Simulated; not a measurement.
# Sr2TiS4, r2SCAN +U: a self-consistent calculation at fixed positions

Program: an electronic-structure code (development build), plane waves with its own PAW datasets. The cell is a known structure type with other elements put in, at an estimated volume. It was generated, and needn't be a real material.

## Input

Lengths are in Å, energies in eV and positions fractional. Keys for the starting density, mixing and convergence are left out.

```yaml
crystal:
  lattice:
    - [0.0, 4.32464504, 0.0]
    - [4.32464504, 0.0, 0.0]
    - [2.16232202, 2.16232202, -7.13503529]
  atoms:
    - { symbol: Sr, position: [0.356, 0.356, 0.288] }
    - { symbol: Sr, position: [0.644, 0.644, 0.712] }
    - { symbol: Ti, position: [0.0, 0.0, 0.0], spin: 1.0 }
    - { symbol: S, position: [0.5, 0.0, 0.0] }
    - { symbol: S, position: [0.0, 0.5, 0.0] }
    - { symbol: S, position: [0.157, 0.157, 0.686] }
    - { symbol: S, position: [0.843, 0.843, 0.314] }
kpoints:
  mp_grid: { grid: [4, 4, 3], shift: [0.5, 0.5, 0.0] }
magnetization:
  spin_polarized: true
scf:
  occupations: { method: fermi_dirac }
hamiltonian:
  pseudopotentials: { kind: paw }
  xc: r2scan
  hubbard:
    projectors: all-electron-ortho-atomic
    sites: [{ species: Ti, l: d, u: 3.11, j: 0.77 }]
basis:
  ecutwfc: 500
```

## Result

- Free energy: -13247.0254 eV per cell, -1892.4322 eV per atom (its zero depends on the PAW datasets)
- Energy extrapolated to zero smearing: -13247.0247 eV per cell
- Valence electrons: 56
- k-points at the start of the run: 16
- Spin: collinear, with every site's spin moment under 0.01 μB

Electrons near each atom are the smooth valence density's integral over a sphere (radii in Å: Sr 1.40, Ti 1.40, S 1.32). The spheres may overlap, only waves up to 11 Å⁻¹ are summed, and the values aren't ionic charges.

| Atom | Electrons |
|---|---|
| Sr 1 | 8.09 |
| Sr 2 | 8.09 |
| Ti 3 | 12.17 |
| S 4 | 5.84 |
| S 5 | 5.84 |
| S 6 | 5.57 |
| S 7 | 5.57 |

Eigenvalues of the Hubbard occupation matrices (spin up; spin down):

- Ti 3 3d: 0.20 0.21 0.22 0.40 0.41; 0.20 0.21 0.22 0.40 0.41

Long-wave Fourier components of the smooth valence density, as its integral over the cell times exp(-iG·r), in electrons:

| h k l | d, Å | Re | Im |
|---|---|---|---|
| 0 0 1 | 7.135 | 13.1 | 0.00 |
| 0 1 0 | 4.139 | 5.54 | 0.00 |
| 0 1 1 | 4.139 | 5.54 | 0.00 |
| 1 0 0 | 4.139 | 5.54 | 0.00 |
| 1 0 1 | 4.139 | 5.54 | 0.00 |
| 0 0 2 | 3.567 | 0.38 | 0.00 |
| 0 1 2 | 3.200 | 10.7 | 0.00 |
| 0 1 -1 | 3.200 | 10.7 | 0.00 |
| 1 0 2 | 3.200 | 10.7 | 0.00 |
| 1 0 -1 | 3.200 | 10.7 | 0.00 |
| 1 1 1 | 3.058 | 16.8 | 0.00 |
| 1 -1 0 | 3.058 | 16.8 | 0.00 |
| 1 1 0 | 2.811 | -1.90 | 0.00 |
| 1 1 2 | 2.811 | -1.90 | 0.00 |

This state isn't known to be the ground state.
